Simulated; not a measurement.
# Rh3Ta, PBE: a self-consistent calculation at fixed positions

Program: an electronic-structure code (development build), plane waves with its own PAW datasets. The cell is a known structure type with other elements put in, then strained and with its atoms displaced. It was generated, and needn't be a real material.

## Input

Lengths are in Å, energies in eV and positions fractional. Keys for the starting density, mixing and convergence are left out.

```yaml
crystal:
  lattice:
    - [0.030449, 3.560502, -0.020918]
    - [3.578102, 0.030449, -0.036488]
    - [1.847309, 1.820147, -4.220423]
  atoms:
    - { symbol: Rh, position: [0.478705, 0.501402, 0.006024] }
    - { symbol: Ta, position: [0.021946, 0.991724, 0.986579] }
    - { symbol: Rh, position: [0.806981, 0.23948, 0.500002] }
    - { symbol: Rh, position: [0.245363, 0.731131, 0.495684] }
kpoints:
  mp_grid: { grid: [6, 6, 4], shift: [0.5, 0.0, 0.5] }
magnetization:
  spin_polarized: false
scf:
  occupations: { method: fermi_dirac }
  lower_state_search: "off"
hamiltonian:
  pseudopotentials: { kind: paw }
  xc: pbe
basis:
  ecutwfc: 420
```

## Result

- Free energy: -29140.8967 eV per cell, -7285.2242 eV per atom (its zero depends on the PAW datasets)
- Energy extrapolated to zero smearing: -29140.8267 eV per cell
- Valence electrons: 64
- k-points at the start of the run: 72
- Spin: not polarised

Electrons near each atom are the smooth valence density's integral over a sphere (radii in Å: Rh 1.40, Ta 1.40). The spheres may overlap, only waves up to 11 Å⁻¹ are summed, and the values aren't ionic charges.

| Atom | Electrons |
|---|---|
| Rh 1 | 16.89 |
| Ta 2 | 11.69 |
| Rh 3 | 16.87 |
| Rh 4 | 16.85 |

Long-wave Fourier components of the smooth valence density, as its integral over the cell times exp(-iG·r), in electrons:

| h k l | d, Å | Re | Im |
|---|---|---|---|
| 0 0 1 | 4.191 | -4.40 | -0.10 |
| 0 1 1 | 3.314 | -3.37 | 1.64 |
| 1 0 1 | 3.290 | -8.87 | -0.81 |
| 0 1 0 | 3.266 | -4.84 | 0.44 |
| 1 0 0 | 3.263 | 0.16 | -3.26 |
| 1 1 1 | 2.545 | -3.37 | 1.84 |
| 1 -1 0 | 2.502 | -3.18 | 4.82 |
| 0 1 2 | 2.224 | -4.48 | 1.52 |
| 1 0 2 | 2.210 | -0.19 | -0.83 |
| 1 1 2 | 2.197 | 26.5 | 0.05 |
| 1 0 -1 | 2.186 | -6.21 | -1.77 |
| 0 1 -1 | 2.180 | -3.33 | -0.31 |
| 1 -1 -1 | 2.154 | 25.3 | -3.65 |
| 1 1 0 | 2.154 | 25.8 | -0.46 |

This state isn't known to be the ground state.
